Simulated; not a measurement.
# BiCl3NH3, r2SCAN: a self-consistent calculation at fixed positions

Program: an electronic-structure code (development build), plane waves with its own PAW datasets. The system is an isolated atom, molecule or cluster in a periodic box.

## Input

Lengths are in Å, energies in eV and positions fractional. Keys for the starting density, mixing and convergence are left out.

```yaml
crystal:
  lattice:
    - [13.933089, 0.0, 0.0]
    - [0.0, 13.933089, 0.0]
    - [0.0, 0.0, 13.933089]
  atoms:
    - { symbol: Bi, position: [0.5, 0.5, 0.5] }
    - { symbol: Cl, position: [0.600589618, 0.600589618, 0.600589618] }
    - { symbol: Cl, position: [0.600589618, 0.399410382, 0.399410382] }
    - { symbol: Cl, position: [0.399410382, 0.600589618, 0.399410382] }
    - { symbol: "N", position: [0.416218964, 0.416218964, 0.583781036] }
    - { symbol: H, position: [0.428885982, 0.428885982, 0.654762457] }
    - { symbol: H, position: [0.345237543, 0.428885982, 0.571114018] }
    - { symbol: H, position: [0.428885982, 0.345237543, 0.571114018] }
kpoints:
  mp_grid: { grid: [1, 1, 1], shift: [0.0, 0.0, 0.0] }
magnetization:
  spin_polarized: false
scf:
  occupations: { method: fermi_dirac, width: 0.0391 }
  lower_state_search: "off"
hamiltonian:
  pseudopotentials: { kind: paw }
  xc: r2scan
basis:
  ecutwfc: 500
```

## Result

- Free energy: -16096.8620 eV per cell, -2012.1077 eV per atom (its zero depends on the PAW datasets)
- Energy extrapolated to zero smearing: -16096.8620 eV per cell
- Valence electrons: 44
- k-points at the start of the run: 1
- Spin: not polarised

Electrons near each atom are the smooth valence density's integral over a sphere (radii in Å: Bi 1.40, Cl 1.28, N 1.02, H 0.66). The spheres may overlap, only waves up to 11 Å⁻¹ are summed, and the values aren't ionic charges.

| Atom | Electrons |
|---|---|
| Bi 1 | 13.06 |
| Cl 2 | 6.25 |
| Cl 3 | 6.25 |
| Cl 4 | 6.25 |
| N 5 | 5.64 |
| H 6 | 0.94 |
| H 7 | 0.94 |
| H 8 | 0.94 |

Long-wave Fourier components of the smooth valence density, as its integral over the cell times exp(-iG·r), in electrons:

| h k l | d, Å | Re | Im |
|---|---|---|---|
| 0 0 1 | 13.933 | -37.3 | -0.31 |
| 0 1 0 | 13.933 | -37.3 | 0.31 |
| 1 0 0 | 13.933 | -37.3 | 0.31 |
| 0 1 1 | 9.852 | 31.5 | 0.00 |
| 0 1 -1 | 9.852 | 32.4 | -0.07 |
| 1 0 1 | 9.852 | 31.5 | 0.00 |
| 1 0 -1 | 9.852 | 32.4 | -0.07 |
| 1 1 0 | 9.852 | 32.4 | -0.07 |
| 1 -1 0 | 9.852 | 31.5 | 0.00 |
| 1 1 1 | 8.044 | -27.4 | -5.18 |
| 1 1 -1 | 8.044 | -28.5 | 4.63 |
| 1 -1 1 | 8.044 | -27.4 | 5.18 |
| 1 -1 -1 | 8.044 | -27.4 | -5.18 |
| 0 0 2 | 6.966 | 21.5 | 0.06 |

This state isn't known to be the ground state.
